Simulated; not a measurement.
# HgF2, r2SCAN: a self-consistent calculation at fixed positions

Program: an electronic-structure code (development build), plane waves with its own PAW datasets. The cell is strained, with displaced atoms. It was generated, and needn't be a real material.

## Input

Lengths are in Å, energies in eV and positions fractional. Keys for the starting density, mixing and convergence are left out.

```yaml
crystal:
  lattice:
    - [-0.005274, 2.730932, 2.740203]
    - [2.71508, -0.012845, 2.747774]
    - [2.73842, 2.761843, -0.036185]
  atoms:
    - { symbol: Hg, position: [0.997493, 0.964879, 0.028113] }
    - { symbol: F, position: [0.333514, 0.212106, 0.174814] }
    - { symbol: F, position: [0.739585, 0.736547, 0.731479] }
kpoints:
  mp_grid: { grid: [6, 6, 6], shift: [0.0, 0.0, 0.5] }
magnetization:
  spin_polarized: false
scf:
  occupations: { method: fermi_dirac }
  lower_state_search: "off"
hamiltonian:
  pseudopotentials: { kind: paw }
  xc: r2scan
basis:
  ecutwfc: 500
```

## Result

- Free energy: -15446.1073 eV per cell, -5148.7024 eV per atom (its zero depends on the PAW datasets)
- Energy extrapolated to zero smearing: -15446.1073 eV per cell
- Valence electrons: 34
- k-points at the start of the run: 108
- Spin: not polarised

Electrons near each atom are the smooth valence density's integral over a sphere (radii in Å: Hg 1.40, F 0.96). The spheres may overlap, only waves up to 11 Å⁻¹ are summed, and the values aren't ionic charges.

| Atom | Electrons |
|---|---|
| Hg 1 | 18.39 |
| F 2 | 6.73 |
| F 3 | 6.71 |

Long-wave Fourier components of the smooth valence density, as its integral over the cell times exp(-iG·r), in electrons:

| h k l | d, Å | Re | Im |
|---|---|---|---|
| 0 0 1 | 3.208 | 14.8 | -1.69 |
| 0 1 0 | 3.172 | 13.6 | 2.99 |
| 1 0 0 | 3.160 | 9.84 | 0.94 |
| 1 1 1 | 3.152 | 13.4 | 0.88 |
| 1 1 0 | 2.762 | 1.11 | 3.42 |
| 1 0 1 | 2.752 | 1.09 | -2.53 |
| 0 1 1 | 2.729 | 2.46 | -3.92 |
| 0 1 -1 | 1.965 | 14.8 | 1.95 |
| 1 0 -1 | 1.951 | 13.5 | -1.99 |
| 1 1 2 | 1.944 | 14.1 | 2.90 |
| 2 1 1 | 1.934 | 14.8 | 0.54 |
| 1 -1 0 | 1.932 | 14.0 | -4.26 |
| 1 2 1 | 1.931 | 14.3 | 4.95 |
| 1 1 -1 | 1.676 | 2.96 | 3.17 |

This state isn't known to be the ground state.
